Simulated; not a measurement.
# C2PtRb2Hg2GeSe4, r2SCAN: a self-consistent calculation at fixed positions

Program: an electronic-structure code (development build), plane waves with its own PAW datasets. The cell is a stack of two films. It was generated, and needn't be a real material.

## Input

Lengths are in Å, energies in eV and positions fractional. Keys for the starting density, mixing and convergence are left out.

```yaml
crystal:
  lattice:
    - [5.525088, 0.012607, 0.015865]
    - [-0.012443, -5.468521, -0.000249]
    - [0.031584, 0.000501, 11.148399]
  atoms:
    - { symbol: C, position: [0.423176, 0.723466, 0.20791] }
    - { symbol: C, position: [0.436869, 0.982478, 0.191553] }
    - { symbol: Pt, position: [0.476259, 0.367973, 0.190292] }
    - { symbol: Rb, position: [0.974517, 0.632487, 0.075709] }
    - { symbol: Rb, position: [0.979449, 0.104061, 0.31779] }
    - { symbol: Hg, position: [0.322183, 0.506091, 0.871431] }
    - { symbol: Hg, position: [0.340639, 0.965044, 0.601369] }
    - { symbol: Ge, position: [0.829503, 0.000308, 0.868752] }
    - { symbol: Se, position: [0.65663, 0.716637, 0.723447] }
    - { symbol: Se, position: [0.082593, 0.687008, 0.46104] }
    - { symbol: Se, position: [0.037478, 0.259568, 0.737142] }
    - { symbol: Se, position: [0.577095, 0.309641, 0.488479] }
kpoints:
  mp_grid: { grid: [3, 4, 2], shift: [0.0, 0.5, 0.5] }
magnetization:
  spin_polarized: false
scf:
  occupations: { method: fermi_dirac }
  lower_state_search: "off"
hamiltonian:
  pseudopotentials: { kind: paw }
  xc: r2scan
basis:
  ecutwfc: 500
```

## Result

- Free energy: -73463.2682 eV per cell, -6121.9390 eV per atom (its zero depends on the PAW datasets)
- Energy extrapolated to zero smearing: -73463.1392 eV per cell
- Valence electrons: 162
- k-points at the start of the run: 12
- Spin: not polarised

Electrons near each atom are the smooth valence density's integral over a sphere (radii in Å: C 1.06, Pt 1.40, Rb 1.40, Hg 1.40, Ge 1.40, Se 1.40). The spheres may overlap, only waves up to 11 Å⁻¹ are summed, and the values aren't ionic charges.

| Atom | Electrons |
|---|---|
| C 1 | 3.91 |
| C 2 | 3.81 |
| Pt 3 | 17.02 |
| Rb 4 | 7.51 |
| Rb 5 | 7.53 |
| Hg 6 | 18.56 |
| Hg 7 | 18.61 |
| Ge 8 | 12.81 |
| Se 9 | 14.98 |
| Se 10 | 14.82 |
| Se 11 | 15.04 |
| Se 12 | 14.76 |

Long-wave Fourier components of the smooth valence density, as its integral over the cell times exp(-iG·r), in electrons:

| h k l | d, Å | Re | Im |
|---|---|---|---|
| 0 0 1 | 11.148 | -14.7 | 26.1 |
| 0 0 2 | 5.574 | -14.7 | -0.23 |
| 1 0 0 | 5.525 | -13.2 | -14.3 |
| 0 1 0 | 5.468 | -9.26 | -2.72 |
| 1 0 1 | 4.962 | 1.09 | 13.5 |
| 1 0 -1 | 4.939 | 3.78 | -2.55 |
| 0 1 -1 | 4.910 | -6.09 | -8.80 |
| 0 1 1 | 4.910 | -22.3 | 8.10 |
| 1 0 2 | 3.935 | -1.77 | 15.0 |
| 1 0 -2 | 3.913 | 9.70 | -29.0 |
| 0 1 -2 | 3.904 | -3.26 | 18.4 |
| 0 1 2 | 3.904 | -0.18 | 0.26 |
| 1 -1 0 | 3.896 | 10.7 | 2.57 |
| 1 1 0 | 3.878 | 12.8 | 16.3 |

This state isn't known to be the ground state.
